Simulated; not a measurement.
# InLu3N, LDA with spin-orbit coupling: a self-consistent calculation at fixed positions

Program: an electronic-structure code (development build), plane waves with its own PAW datasets. The cell matches entry 1533904 of the Crystallography Open Database, at 0.970 times its volume per atom.

## Input

Lengths are in Å, energies in eV and positions fractional. Keys for the starting density, mixing and convergence are left out.

```yaml
crystal:
  lattice:
    - [4.624716, 0.0, 0.0]
    - [0.0, 4.624716, 0.0]
    - [0.0, 0.0, 4.624716]
  atoms:
    - { symbol: In, position: [0.0, 0.0, 0.0] }
    - { symbol: Lu, position: [0.5, 0.5, 0.0] }
    - { symbol: Lu, position: [0.0, 0.5, 0.5] }
    - { symbol: Lu, position: [0.5, 0.0, 0.5] }
    - { symbol: "N", position: [0.5, 0.5, 0.5] }
kpoints:
  mp_grid: { grid: [4, 4, 4], shift: [0.5, 0.5, 0.5] }
magnetization:
  noncollinear: true
  spin_orbit: true
scf:
  occupations: { method: cold, width: 0.1381 }
hamiltonian:
  pseudopotentials: { kind: paw_fr }
  xc: lda
basis:
  ecutwfc: 420
```

## Result

- Free energy: -49366.5990 eV per cell, -9873.3198 eV per atom (its zero depends on the PAW datasets)
- Energy extrapolated to zero smearing: -49366.5922 eV per cell
- Valence electrons: 93
- k-points at the start of the run: 4
- Spin: spinor wavefunctions, with every site's spin moment under 0.01 μB

Electrons near each atom are the smooth valence density's integral over a sphere (radii in Å: In 1.40, Lu 1.40, N 1.02). The spheres may overlap, only waves up to 11 Å⁻¹ are summed, and the values aren't ionic charges.

| Atom | Electrons |
|---|---|
| In 1 | 11.65 |
| Lu 2 | 23.07 |
| Lu 3 | 23.07 |
| Lu 4 | 23.07 |
| N 5 | 4.92 |

Long-wave Fourier components of the smooth valence density, as its integral over the cell times exp(-iG·r), in electrons:

| h k l | d, Å | Re | Im |
|---|---|---|---|
| 0 0 1 | 4.625 | -15.0 | 0.00 |
| 0 1 0 | 4.625 | -15.0 | 0.00 |
| 1 0 0 | 4.625 | -15.0 | 0.00 |
| 0 1 1 | 3.270 | -6.16 | 0.00 |
| 0 1 -1 | 3.270 | -6.16 | 0.00 |
| 1 0 1 | 3.270 | -6.16 | 0.00 |
| 1 0 -1 | 3.270 | -6.16 | 0.00 |
| 1 1 0 | 3.270 | -6.16 | 0.00 |
| 1 -1 0 | 3.270 | -6.16 | 0.00 |
| 1 1 1 | 2.670 | 51.5 | 0.00 |
| 1 1 -1 | 2.670 | 51.5 | 0.00 |
| 1 -1 1 | 2.670 | 51.5 | 0.00 |
| 1 -1 -1 | 2.670 | 51.5 | 0.00 |
| 0 0 2 | 2.312 | 51.3 | 0.00 |

This state isn't known to be the ground state.
